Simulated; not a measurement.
# B2Os3Lu, LDA: a self-consistent calculation at fixed positions

Program: an electronic-structure code (development build), plane waves with its own PAW datasets. The cell is strained, with displaced atoms. It was generated, and needn't be a real material.

## Input

Lengths are in Å, energies in eV and positions fractional. Keys for the starting density, mixing and convergence are left out.

```yaml
crystal:
  lattice:
    - [5.331574, -0.030419, 0.039216]
    - [-2.692131, 4.804594, -0.126746]
    - [0.022027, -0.069488, 2.979668]
  atoms:
    - { symbol: B, position: [0.331176, 0.664757, 0.003218] }
    - { symbol: B, position: [0.676962, 0.345307, 0.000961] }
    - { symbol: Os, position: [0.499041, 0.008921, 0.509162], spin: 2, spin_axis: [0.75103, -0.58999, -0.29644] }
    - { symbol: Os, position: [0.497569, 0.492711, 0.50871], spin: 2, spin_axis: [-0.70353, 0.00937, 0.7106] }
    - { symbol: Os, position: [0.997678, 0.49365, 0.481268], spin: 2, spin_axis: [-0.57912, -0.21453, -0.78651] }
    - { symbol: Lu, position: [0.005402, 0.991915, 0.981175] }
kpoints:
  mp_grid: { grid: [4, 4, 6], shift: [0.0, 0.5, 0.5] }
magnetization:
  noncollinear: true
  spin_orbit: false
scf:
  occupations: { method: fermi_dirac }
hamiltonian:
  pseudopotentials: { kind: paw }
  xc: lda
basis:
  ecutwfc: 420
```

## Result

- Free energy: -48149.6709 eV per cell, -8024.9451 eV per atom (its zero depends on the PAW datasets)
- Energy extrapolated to zero smearing: -48149.6161 eV per cell
- Valence electrons: 79
- k-points at the start of the run: 96
- Spin: spinor wavefunctions, with every site's spin moment under 0.01 μB

Electrons near each atom are the smooth valence density's integral over a sphere (radii in Å: B 1.15, Os 1.40, Lu 1.40). The spheres may overlap, only waves up to 11 Å⁻¹ are summed, and the values aren't ionic charges.

| Atom | Electrons |
|---|---|
| B 1 | 3.41 |
| B 2 | 3.59 |
| Os 3 | 15.28 |
| Os 4 | 15.40 |
| Os 5 | 15.46 |
| Lu 6 | 23.07 |

Long-wave Fourier components of the smooth valence density, as its integral over the cell times exp(-iG·r), in electrons:

| h k l | d, Å | Re | Im |
|---|---|---|---|
| 0 1 0 | 4.785 | 6.08 | -0.66 |
| 1 -1 0 | 4.678 | 6.24 | -2.65 |
| 1 0 0 | 4.636 | 6.42 | -0.74 |
| 0 0 1 | 2.977 | -7.17 | 1.94 |
| 1 -2 0 | 2.751 | 10.2 | -3.00 |
| 1 1 0 | 2.725 | 10.2 | 0.59 |
| 2 -1 0 | 2.666 | 9.94 | -1.19 |
| 0 1 -1 | 2.581 | 22.0 | -0.89 |
| 1 -1 1 | 2.552 | 21.9 | 1.92 |
| 1 0 -1 | 2.516 | 21.6 | -0.54 |
| 1 0 1 | 2.494 | 21.5 | -0.31 |
| 0 1 1 | 2.478 | 21.0 | 4.50 |
| 1 -1 -1 | 2.473 | 20.9 | -3.42 |
| 0 2 0 | 2.393 | 34.3 | 1.94 |

This state isn't known to be the ground state.
